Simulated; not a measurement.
# Na4Cd8, LDA: a self-consistent calculation at fixed positions

Program: an electronic-structure code (development build), plane waves with its own PAW datasets. The cell is a known structure type with other elements put in, at an estimated volume, with no exact symmetry. It was generated, and needn't be a real material.

## Input

Lengths are in Å, energies in eV and positions fractional. Keys for the starting density, mixing and convergence are left out.

```yaml
crystal:
  lattice:
    - [5.55661602, -0.03469424, 0.01410593]
    - [-2.80835407, 4.7794046, 0.13982822]
    - [0.02344127, 0.28185788, 9.5033258]
  atoms:
    - { symbol: Na, position: [0.320492, 0.6668, 0.568602] }
    - { symbol: Na, position: [0.692725, 0.330764, 0.064024] }
    - { symbol: Na, position: [0.32149, 0.669777, 0.922583] }
    - { symbol: Na, position: [0.673283, 0.353741, 0.427213] }
    - { symbol: Cd, position: [0.012177, 0.005364, 0.49798] }
    - { symbol: Cd, position: [0.990097, 0.012084, 0.99372] }
    - { symbol: Cd, position: [0.170304, 0.357868, 0.273353] }
    - { symbol: Cd, position: [0.809099, 0.15042, 0.740703] }
    - { symbol: Cd, position: [0.663251, 0.826448, 0.248081] }
    - { symbol: Cd, position: [0.83072, 0.661042, 0.749028] }
    - { symbol: Cd, position: [0.179865, 0.825916, 0.239867] }
    - { symbol: Cd, position: [0.354561, 0.190335, 0.763275] }
kpoints:
  mp_grid: { grid: [4, 4, 2], shift: [0.0, 0.5, 0.5] }
magnetization:
  spin_polarized: false
scf:
  occupations: { method: gaussian, width: 0.2587 }
  lower_state_search: "off"
hamiltonian:
  pseudopotentials: { kind: paw }
  xc: lda
basis:
  ecutwfc: 420
```

## Result

- Free energy: -70810.4186 eV per cell, -5900.8682 eV per atom (its zero depends on the PAW datasets)
- Energy extrapolated to zero smearing: -70810.3425 eV per cell
- Valence electrons: 196
- k-points at the start of the run: 16
- Spin: not polarised

Electrons near each atom are the smooth valence density's integral over a sphere (radii in Å: Na 1.40, Cd 1.40). The spheres may overlap, only waves up to 11 Å⁻¹ are summed, and the values aren't ionic charges.

| Atom | Electrons |
|---|---|
| Na 1 | 8.34 |
| Na 2 | 8.34 |
| Na 3 | 8.35 |
| Na 4 | 8.35 |
| Cd 5 | 18.89 |
| Cd 6 | 18.87 |
| Cd 7 | 18.97 |
| Cd 8 | 18.93 |
| Cd 9 | 18.93 |
| Cd 10 | 18.94 |
| Cd 11 | 18.92 |
| Cd 12 | 18.95 |

Long-wave Fourier components of the smooth valence density, as its integral over the cell times exp(-iG·r), in electrons:

| h k l | d, Å | Re | Im |
|---|---|---|---|
| 0 0 1 | 9.490 | -1.01 | 1.11 |
| 1 -1 0 | 4.824 | 29.0 | 2.90 |
| 1 0 0 | 4.771 | 31.1 | 1.38 |
| 0 1 0 | 4.755 | 29.6 | 0.46 |
| 0 0 2 | 4.745 | -46.6 | 5.78 |
| 0 1 1 | 4.358 | 22.8 | 3.47 |
| 1 -1 -1 | 4.346 | -21.6 | -3.71 |
| 1 0 1 | 4.324 | -21.0 | 0.02 |
| 1 -1 1 | 4.256 | 17.4 | 1.40 |
| 1 0 -1 | 4.204 | 18.2 | 4.37 |
| 0 1 -1 | 4.152 | -16.5 | -1.64 |
| 0 1 2 | 3.465 | 15.4 | -7.27 |
| 1 -1 -2 | 3.428 | 9.58 | -6.92 |
| 1 0 2 | 3.425 | 19.1 | -1.84 |

This state isn't known to be the ground state.
